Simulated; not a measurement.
# I2Zn2O8H2F, r2SCAN: a self-consistent calculation at fixed positions

Program: an electronic-structure code (development build), plane waves with its own PAW datasets. The cell is a crystal's, with a point defect. It was generated, and needn't be a real material.

## Input

Lengths are in Å, energies in eV and positions fractional. Keys for the starting density, mixing and convergence are left out.

```yaml
crystal:
  lattice:
    - [4.663059, 0.070518, 0.126488]
    - [2.246794, -5.370822, 0.207517]
    - [-0.169131, 0.162564, -6.451908]
  atoms:
    - { symbol: I, position: [0.756228, 0.391954, 0.643192] }
    - { symbol: I, position: [0.162988, 0.615205, 0.1344] }
    - { symbol: Zn, position: [0.468774, 0.995542, 0.896919] }
    - { symbol: Zn, position: [0.466378, 0.990866, 0.398964] }
    - { symbol: O, position: [0.723712, 0.118971, 0.652151] }
    - { symbol: O, position: [0.797454, 0.883668, 0.147047] }
    - { symbol: O, position: [0.034369, 0.334218, 0.429072] }
    - { symbol: O, position: [0.376258, 0.663941, 0.917927] }
    - { symbol: O, position: [0.576074, 0.317498, 0.432715] }
    - { symbol: O, position: [0.90613, 0.672583, 0.912214] }
    - { symbol: O, position: [0.20894, 0.173201, 0.136325] }
    - { symbol: O, position: [0.375079, 0.821064, 0.662734] }
    - { symbol: H, position: [0.038391, 0.331031, 0.147554] }
    - { symbol: H, position: [0.389543, 0.662872, 0.631233] }
    - { symbol: F, position: [0.97889, 0.737509, 0.574002] }
kpoints:
  mp_grid: { grid: [4, 4, 3], shift: [0.5, 0.0, 0.5] }
magnetization:
  spin_polarized: false
scf:
  occupations: { method: fermi_dirac }
  lower_state_search: "off"
hamiltonian:
  pseudopotentials: { kind: paw }
  xc: r2scan
total_charge: 1
basis:
  ecutwfc: 500
```

## Result

- Free energy: -27077.2139 eV per cell, -1805.1476 eV per atom (its zero depends on the PAW datasets)
- Energy extrapolated to zero smearing: -27077.0824 eV per cell
- Valence electrons: 114
- k-points at the start of the run: 24
- Spin: not polarised

Electrons near each atom are the smooth valence density's integral over a sphere (radii in Å: I 1.40, Zn 1.40, O 0.95, H 0.66, F 0.96). The spheres may overlap, only waves up to 11 Å⁻¹ are summed, and the values aren't ionic charges.

| Atom | Electrons |
|---|---|
| I 1 | 16.90 |
| I 2 | 15.96 |
| Zn 3 | 11.53 |
| Zn 4 | 11.08 |
| O 5 | 5.92 |
| O 6 | 5.73 |
| O 7 | 5.67 |
| O 8 | 5.73 |
| O 9 | 5.91 |
| O 10 | 5.74 |
| O 11 | 5.82 |
| O 12 | 5.92 |
| H 13 | 1.09 |
| H 14 | 1.29 |
| F 15 | 6.63 |

Long-wave Fourier components of the smooth valence density, as its integral over the cell times exp(-iG·r), in electrons:

| h k l | d, Å | Re | Im |
|---|---|---|---|
| 0 0 1 | 6.438 | -5.26 | 5.25 |
| 0 1 0 | 5.399 | 1.08 | 7.73 |
| 1 0 0 | 4.328 | -6.25 | 0.02 |
| 0 1 -1 | 4.249 | 2.62 | 19.6 |
| 1 1 0 | 4.225 | -10.7 | 4.13 |
| 0 1 1 | 4.033 | -1.22 | 16.9 |
| 1 1 -1 | 3.652 | -21.7 | -1.96 |
| 1 0 -1 | 3.642 | 19.5 | -8.94 |
| 1 0 1 | 3.544 | -13.3 | -24.4 |
| 1 1 1 | 3.424 | 4.51 | 20.8 |
| 0 0 2 | 3.219 | 9.48 | -11.8 |
| 1 -1 0 | 2.894 | -33.2 | -6.32 |
| 0 1 -2 | 2.832 | -3.65 | -12.3 |
| 1 2 0 | 2.803 | -37.9 | -5.26 |

This state isn't known to be the ground state.
